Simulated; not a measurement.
# CrBr2Ca2O2, r2SCAN: a self-consistent calculation at fixed positions

Program: an electronic-structure code (development build), plane waves with its own PAW datasets. The cell is a known structure type with other elements put in, at an estimated volume. It was generated, and needn't be a real material.

## Input

Lengths are in Å, energies in eV and positions fractional. Keys for the starting density, mixing and convergence are left out.

```yaml
crystal:
  lattice:
    - [0.0, 3.98338453, 0.0]
    - [3.98338453, 0.0, 0.0]
    - [1.99169227, 1.99169227, -7.74025722]
  atoms:
    - { symbol: Cr, position: [0.5, 0.5, 0.0] }
    - { symbol: Br, position: [0.31738, 0.31738, 0.36524] }
    - { symbol: Br, position: [0.68262, 0.68262, 0.63476] }
    - { symbol: Ca, position: [0.10434, 0.10434, 0.79132] }
    - { symbol: Ca, position: [0.89566, 0.89566, 0.20868] }
    - { symbol: O, position: [0.5, 0.0, 0.0] }
    - { symbol: O, position: [0.0, 0.5, 0.0] }
kpoints:
  mp_grid: { grid: [5, 5, 3], shift: [0.5, 0.5, 0.0] }
magnetization:
  spin_polarized: false
scf:
  occupations: { method: fermi_dirac }
  lower_state_search: "off"
hamiltonian:
  pseudopotentials: { kind: paw }
  xc: r2scan
basis:
  ecutwfc: 500
```

## Result

- Free energy: -13758.0712 eV per cell, -1965.4387 eV per atom (its zero depends on the PAW datasets)
- Energy extrapolated to zero smearing: -13757.9972 eV per cell
- Valence electrons: 60
- k-points at the start of the run: 24
- Spin: not polarised

Electrons near each atom are the smooth valence density's integral over a sphere (radii in Å: Cr 1.40, Br 1.40, Ca 1.40, O 0.95). The spheres may overlap, only waves up to 11 Å⁻¹ are summed, and the values aren't ionic charges.

| Atom | Electrons |
|---|---|
| Cr 1 | 13.81 |
| Br 2 | 6.18 |
| Br 3 | 6.18 |
| Ca 4 | 8.42 |
| Ca 5 | 8.42 |
| O 6 | 5.72 |
| O 7 | 5.72 |

Long-wave Fourier components of the smooth valence density, as its integral over the cell times exp(-iG·r), in electrons:

| h k l | d, Å | Re | Im |
|---|---|---|---|
| 0 0 1 | 7.740 | 21.1 | 0.00 |
| 0 0 2 | 3.870 | 8.47 | 0.00 |
| 0 1 0 | 3.858 | -3.54 | 0.00 |
| 0 1 1 | 3.858 | -3.54 | 0.00 |
| 1 0 0 | 3.858 | -3.54 | 0.00 |
| 1 0 1 | 3.858 | -3.54 | 0.00 |
| 0 1 2 | 3.153 | -8.07 | 0.00 |
| 0 1 -1 | 3.153 | -8.07 | 0.00 |
| 1 0 2 | 3.153 | -8.07 | 0.00 |
| 1 0 -1 | 3.153 | -8.07 | 0.00 |
| 1 1 1 | 2.817 | 15.9 | 0.00 |
| 1 -1 0 | 2.817 | 15.9 | 0.00 |
| 1 1 0 | 2.647 | -0.03 | 0.00 |
| 1 1 2 | 2.647 | -0.03 | 0.00 |

This state isn't known to be the ground state.
